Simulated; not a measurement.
# ZrB2, r2SCAN0: a self-consistent calculation at fixed positions

Program: an electronic-structure code (development build), plane waves with its own PAW datasets. The cell is strained, with displaced atoms. It was generated, and needn't be a real material.

## Input

Lengths are in Å, energies in eV and positions fractional. Keys for the starting density, mixing and convergence are left out.

```yaml
crystal:
  lattice:
    - [1.568624, 2.686345, 0.009794]
    - [-1.566893, 2.685346, -0.022807]
    - [0.036257, -0.008356, 3.461675]
  atoms:
    - { symbol: Zr, position: [0.997189, 0.007086, 0.981508] }
    - { symbol: B, position: [0.322747, 0.322393, 0.522929] }
    - { symbol: B, position: [0.657109, 0.654687, 0.508851] }
kpoints:
  mp_grid: { grid: [4, 4, 3], shift: [0, 0, 0] }
magnetization:
  spin_polarized: false
scf:
  occupations: { method: fermi_dirac }
hamiltonian:
  pseudopotentials: { kind: paw }
  xc: r2scan0
basis:
  ecutwfc: 500
```

## Result

The hybrid ran on the mesh above. Its free energy and density were then corrected to a 7×7×5 mesh, by adding the change that an r2SCAN run showed between the two meshes.

- Free energy: -4510.5395 eV per cell, -1503.5132 eV per atom (its zero depends on the PAW datasets)
- Valence electrons: 18
- k-points at the start of the run: 26
- Spin: not polarised

Electrons near each atom are the smooth valence density's integral over a sphere (radii in Å: Zr 1.40, B 1.15). The spheres may overlap, only waves up to 11 Å⁻¹ are summed, and the values aren't ionic charges.

| Atom | Electrons |
|---|---|
| Zr 1 | 10.49 |
| B 2 | 3.38 |
| B 3 | 3.37 |

Long-wave Fourier components of the smooth valence density, as its integral over the cell times exp(-iG·r), in electrons:

| h k l | d, Å | Re | Im |
|---|---|---|---|
| 0 0 1 | 3.461 | 3.53 | 1.19 |
| 1 0 0 | 2.708 | 3.96 | 0.01 |
| 0 1 0 | 2.707 | 3.94 | -0.32 |
| 1 1 0 | 2.686 | 3.92 | -0.31 |
| 0 1 -1 | 2.154 | 4.20 | -0.45 |
| 1 0 1 | 2.149 | 4.30 | 0.44 |
| 1 1 -1 | 2.127 | 4.17 | -0.31 |
| 1 0 -1 | 2.117 | 4.02 | -0.23 |
| 1 1 1 | 2.117 | 4.07 | 0.33 |
| 0 1 1 | 2.111 | 4.17 | 0.22 |
| 0 0 2 | 1.730 | 2.61 | 0.38 |
| 1 -1 0 | 1.567 | 1.79 | 0.10 |
| 2 1 0 | 1.555 | 1.72 | 0.02 |
| 1 2 0 | 1.554 | 1.73 | -0.08 |

This state isn't known to be the ground state.
